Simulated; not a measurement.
# Se4Tl2Fe2, PBE: a self-consistent calculation at fixed positions

Program: an electronic-structure code (development build), plane waves with its own PAW datasets. The cell is strained, with displaced atoms. It was generated, and needn't be a real material.

## Input

Lengths are in Å, energies in eV and positions fractional. Keys for the starting density, mixing and convergence are left out.

```yaml
crystal:
  lattice:
    - [0.086993, 5.405499, -0.036875]
    - [5.89556, -2.607889, -0.085717]
    - [3.438703, 0.095286, -6.486014]
  atoms:
    - { symbol: Se, position: [0.546118, 0.069757, 0.72555] }
    - { symbol: Se, position: [0.458447, 0.946461, 0.273806] }
    - { symbol: Tl, position: [0.166721, 0.365377, 0.38429] }
    - { symbol: Tl, position: [0.826822, 0.630758, 0.652609] }
    - { symbol: Fe, position: [0.255527, 0.014332, 0.987912] }
    - { symbol: Fe, position: [0.752916, 0.976154, 0.032377] }
    - { symbol: Se, position: [0.160671, 0.341139, 0.91194] }
    - { symbol: Se, position: [0.803938, 0.633837, 0.08882] }
kpoints:
  mp_grid: { grid: [4, 4, 3], shift: [0.0, 0.0, 0.5] }
magnetization:
  spin_polarized: false
scf:
  occupations: { method: fermi_dirac }
  lower_state_search: "off"
hamiltonian:
  pseudopotentials: { kind: paw }
  xc: pbe
basis:
  ecutwfc: 420
```

## Result

- Free energy: -53727.3286 eV per cell, -6715.9161 eV per atom (its zero depends on the PAW datasets)
- Energy extrapolated to zero smearing: -53727.2168 eV per cell
- Valence electrons: 122
- k-points at the start of the run: 26
- Spin: not polarised

Electrons near each atom are the smooth valence density's integral over a sphere (radii in Å: Se 1.40, Tl 1.40, Fe 1.40). The spheres may overlap, only waves up to 11 Å⁻¹ are summed, and the values aren't ionic charges.

| Atom | Electrons |
|---|---|
| Se 1 | 15.02 |
| Se 2 | 15.08 |
| Tl 3 | 11.14 |
| Tl 4 | 11.15 |
| Fe 5 | 16.00 |
| Fe 6 | 16.09 |
| Se 7 | 15.15 |
| Se 8 | 15.07 |

Long-wave Fourier components of the smooth valence density, as its integral over the cell times exp(-iG·r), in electrons:

| h k l | d, Å | Re | Im |
|---|---|---|---|
| 0 0 1 | 6.424 | 34.8 | -0.22 |
| 0 1 1 | 5.565 | 30.3 | -1.24 |
| 0 1 0 | 5.197 | 23.2 | -1.94 |
| 1 0 0 | 4.838 | -5.11 | 1.90 |
| 1 -1 0 | 4.751 | -5.16 | -0.72 |
| 1 0 1 | 4.396 | 4.18 | 3.85 |
| 1 -1 -1 | 4.273 | 5.67 | -1.27 |
| 0 1 2 | 3.627 | 24.2 | -3.41 |
| 1 0 -1 | 3.489 | 8.94 | 0.14 |
| 1 -1 1 | 3.486 | 18.0 | -1.39 |
| 0 1 -1 | 3.329 | 4.97 | 2.99 |
| 1 1 1 | 3.240 | -19.7 | -4.30 |
| 0 0 2 | 3.212 | 9.30 | -2.64 |
| 1 -2 -1 | 3.140 | -13.2 | 1.67 |

This state isn't known to be the ground state.
